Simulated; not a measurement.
# Eu2Ge2Ba2Se8S, PBE: a self-consistent calculation at fixed positions

Program: an electronic-structure code (development build), plane waves with its own PAW datasets. The cell is a crystal's, with a point defect. It was generated, and needn't be a real material.

## Input

Lengths are in Å, energies in eV and positions fractional. Keys for the starting density, mixing and convergence are left out.

```yaml
crystal:
  lattice:
    - [6.79781, -0.064114, 0.039187]
    - [-0.065483, 6.947021, -0.06316]
    - [-2.696862, -0.051909, 8.735529]
  atoms:
    - { symbol: Eu, position: [0.265351, 0.961328, 0.956989] }
    - { symbol: Eu, position: [0.717923, 0.45621, 0.046699] }
    - { symbol: Ge, position: [0.698173, 0.026552, 0.853852] }
    - { symbol: Ge, position: [0.300775, 0.502612, 0.150414] }
    - { symbol: Ba, position: [0.233128, 0.985479, 0.414749] }
    - { symbol: Ba, position: [0.810221, 0.478883, 0.536578] }
    - { symbol: Se, position: [0.492706, 0.222572, 0.767489] }
    - { symbol: Se, position: [0.536688, 0.711657, 0.250468] }
    - { symbol: Se, position: [0.505611, 0.223906, 0.210203] }
    - { symbol: Se, position: [0.525478, 0.710814, 0.793947] }
    - { symbol: Se, position: [0.905549, 0.025791, 0.663386] }
    - { symbol: Se, position: [0.114814, 0.475983, 0.367682] }
    - { symbol: Se, position: [0.041328, 0.571291, 0.925192] }
    - { symbol: Se, position: [0.90496, 0.045136, 0.082453] }
    - { symbol: S, position: [0.67972, 0.941134, 0.463986] }
kpoints:
  mp_grid: { grid: [3, 3, 2], shift: [0.5, 0.0, 0.5] }
magnetization:
  spin_polarized: false
scf:
  occupations: { method: fermi_dirac }
  lower_state_search: "off"
hamiltonian:
  pseudopotentials: { kind: paw }
  xc: pbe
basis:
  ecutwfc: 420
```

## Result

- Free energy: -82676.5629 eV per cell, -5511.7709 eV per atom (its zero depends on the PAW datasets)
- Energy extrapolated to zero smearing: -82675.6407 eV per cell
- Valence electrons: 216
- k-points at the start of the run: 9
- Spin: not polarised

Electrons near each atom are the smooth valence density's integral over a sphere (radii in Å: Eu 1.40, Ge 1.40, Ba 1.40, Se 1.40, S 1.32). The spheres may overlap, only waves up to 11 Å⁻¹ are summed, and the values aren't ionic charges.

| Atom | Electrons |
|---|---|
| Eu 1 | 14.75 |
| Eu 2 | 14.79 |
| Ge 3 | 13.84 |
| Ge 4 | 13.32 |
| Ba 5 | 7.34 |
| Ba 6 | 7.36 |
| Se 7 | 15.47 |
| Se 8 | 15.35 |
| Se 9 | 15.13 |
| Se 10 | 15.03 |
| Se 11 | 15.30 |
| Se 12 | 15.02 |
| Se 13 | 15.10 |
| Se 14 | 15.24 |
| S 15 | 5.57 |

Long-wave Fourier components of the smooth valence density, as its integral over the cell times exp(-iG·r), in electrons:

| h k l | d, Å | Re | Im |
|---|---|---|---|
| 0 0 1 | 8.750 | 42.9 | -3.30 |
| 0 1 0 | 6.945 | 3.27 | -3.58 |
| 1 0 0 | 6.506 | -19.5 | 12.3 |
| 1 0 -1 | 6.142 | 11.7 | -1.77 |
| 0 1 -1 | 5.488 | 2.33 | -30.3 |
| 0 1 1 | 5.393 | -3.54 | 31.2 |
| 1 -1 0 | 4.804 | -7.15 | 14.5 |
| 1 1 0 | 4.694 | 6.40 | 14.8 |
| 1 -1 -1 | 4.622 | -12.2 | -7.38 |
| 1 0 1 | 4.619 | -28.2 | 5.52 |
| 1 1 -1 | 4.579 | 18.0 | 1.06 |
| 0 0 2 | 4.375 | -15.6 | 8.41 |
| 1 0 -2 | 4.244 | 33.1 | 2.66 |
| 1 -1 1 | 3.893 | -0.21 | -15.0 |

This state isn't known to be the ground state.
